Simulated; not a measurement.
# Te2Hf2S2, PBE with spin-orbit coupling: a self-consistent calculation at fixed positions

Program: an electronic-structure code (development build), plane waves with its own PAW datasets. The cell is a known structure type with other elements put in, at an estimated volume. It was generated, and needn't be a real material.

## Input

Lengths are in Å, energies in eV and positions fractional. Keys for the starting density, mixing and convergence are left out.

```yaml
crystal:
  lattice:
    - [3.90149, 0.0, 0.0]
    - [0.0, 3.90149, 0.0]
    - [0.0, 0.0, 8.581116]
  atoms:
    - { symbol: Te, position: [0.0, 0.0, 0.0] }
    - { symbol: Te, position: [0.5, 0.5, 0.0] }
    - { symbol: Hf, position: [0.0, 0.5, 0.275] }
    - { symbol: Hf, position: [0.5, 0.0, 0.725] }
    - { symbol: S, position: [0.0, 0.5, 0.617] }
    - { symbol: S, position: [0.5, 0.0, 0.383] }
kpoints:
  mp_grid: { grid: [5, 5, 2], shift: [0.0, 0.0, 0.5] }
magnetization:
  noncollinear: true
  spin_orbit: true
scf:
  occupations: { method: fermi_dirac }
hamiltonian:
  pseudopotentials: { kind: paw_fr }
  xc: pbe
basis:
  ecutwfc: 420
```

## Result

- Free energy: -47250.4068 eV per cell, -7875.0678 eV per atom (its zero depends on the PAW datasets)
- Energy extrapolated to zero smearing: -47250.3160 eV per cell
- Valence electrons: 96
- k-points at the start of the run: 6
- Spin: spinor wavefunctions, with every site's spin moment under 0.01 μB

Electrons near each atom are the smooth valence density's integral over a sphere (radii in Å: Te 1.40, Hf 1.40, S 1.32). The spheres may overlap, only waves up to 11 Å⁻¹ are summed, and the values aren't ionic charges.

| Atom | Electrons |
|---|---|
| Te 1 | 14.45 |
| Te 2 | 14.45 |
| Hf 3 | 23.74 |
| Hf 4 | 23.74 |
| S 5 | 5.24 |
| S 6 | 5.24 |

Long-wave Fourier components of the smooth valence density, as its integral over the cell times exp(-iG·r), in electrons:

| h k l | d, Å | Re | Im |
|---|---|---|---|
| 0 0 1 | 8.581 | 13.8 | 0.00 |
| 0 0 2 | 4.291 | -14.8 | 0.00 |
| 0 1 1 | 3.552 | 0.00 | 33.2 |
| 0 1 -1 | 3.552 | 0.00 | -33.2 |
| 1 0 1 | 3.552 | 0.00 | -33.2 |
| 1 0 -1 | 3.552 | 0.00 | 33.2 |
| 0 1 2 | 2.886 | 0.00 | -5.42 |
| 0 1 -2 | 2.886 | 0.00 | 5.42 |
| 1 0 2 | 2.886 | 0.00 | 5.42 |
| 1 0 -2 | 2.886 | 0.00 | -5.42 |
| 0 0 3 | 2.860 | 35.9 | 0.00 |
| 1 1 0 | 2.759 | -19.7 | 0.00 |
| 1 -1 0 | 2.759 | -19.7 | 0.00 |
| 1 1 1 | 2.626 | 24.4 | 0.00 |

This state isn't known to be the ground state.
